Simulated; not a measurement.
# NbZnSr2O6, a composed functional: a self-consistent calculation at fixed positions

Program: an electronic-structure code (development build), plane waves with its own PAW datasets. The cell is a known structure type with other elements put in, then strained and with its atoms displaced. It was generated, and needn't be a real material.

## Input

Lengths are in Å, energies in eV and positions fractional. Keys for the starting density, mixing and convergence are left out.

```yaml
crystal:
  lattice:
    - [0.020033, 3.991517, 3.982997]
    - [3.990154, 0.0185, 3.984529]
    - [4.007731, 4.010626, 0.000924]
  atoms:
    - { symbol: Nb, position: [0.01682, 0.980124, 0.984704] }
    - { symbol: Zn, position: [0.463365, 0.532761, 0.521232] }
    - { symbol: Sr, position: [0.233126, 0.278022, 0.246951] }
    - { symbol: Sr, position: [0.747471, 0.752938, 0.755054] }
    - { symbol: O, position: [0.769978, 0.271751, 0.237356] }
    - { symbol: O, position: [0.239746, 0.762925, 0.263538] }
    - { symbol: O, position: [0.307222, 0.763236, 0.713373] }
    - { symbol: O, position: [0.764391, 0.293336, 0.737739] }
    - { symbol: O, position: [0.249092, 0.246909, 0.770643] }
    - { symbol: O, position: [0.752701, 0.722983, 0.315203] }
kpoints:
  mp_grid: { grid: [2, 2, 2], shift: [0, 0, 0] }
magnetization:
  spin_polarized: false
scf:
  occupations: { method: fermi_dirac, width: 0.12 }
hamiltonian:
  pseudopotentials: { kind: paw }
  xc:
    exchange: pbe
    correlation: pbe
    exx: [{ coeff: 0.333, omega: 0.52 }, { coeff: 0.055 }]
total_charge: 1
basis:
  ecutwfc: 420
```

## Result

The hybrid ran on the mesh above. Its free energy and density were then corrected to a 4×4×4 mesh, by adding the change that a PBE run showed between the two meshes.

- Free energy: -18385.6444 eV per cell, -1838.5644 eV per atom (its zero depends on the PAW datasets)
- Valence electrons: 80
- k-points at the start of the run: 8
- Spin: not polarised

Electrons near each atom are the smooth valence density's integral over a sphere (radii in Å: Nb 1.40, Zn 1.40, Sr 1.40, O 0.95). The spheres may overlap, only waves up to 11 Å⁻¹ are summed, and the values aren't ionic charges.

| Atom | Electrons |
|---|---|
| Nb 1 | 11.58 |
| Zn 2 | 12.51 |
| Sr 3 | 7.97 |
| Sr 4 | 7.99 |
| O 5 | 5.53 |
| O 6 | 5.67 |
| O 7 | 5.81 |
| O 8 | 5.64 |
| O 9 | 5.66 |
| O 10 | 5.63 |

Long-wave Fourier components of the smooth valence density, as its integral over the cell times exp(-iG·r), in electrons:

| h k l | d, Å | Re | Im |
|---|---|---|---|
| 1 1 1 | 4.620 | 1.38 | 1.72 |
| 0 0 1 | 4.619 | -3.47 | 2.48 |
| 0 1 0 | 4.592 | -3.77 | 3.40 |
| 1 0 0 | 4.589 | -0.17 | -2.92 |
| 1 0 1 | 3.992 | 15.3 | -3.38 |
| 0 1 1 | 3.989 | 15.0 | -4.18 |
| 1 1 0 | 3.983 | 15.0 | -5.61 |
| 1 1 2 | 2.835 | 13.0 | -2.67 |
| 0 1 -1 | 2.820 | 14.6 | -5.02 |
| 1 2 1 | 2.819 | 13.2 | -1.93 |
| 2 1 1 | 2.819 | 13.7 | 0.90 |
| 1 0 -1 | 2.818 | 14.5 | 3.22 |
| 1 -1 0 | 2.808 | 13.2 | 2.23 |
| 2 1 2 | 2.413 | -0.69 | 0.03 |

This state isn't known to be the ground state.
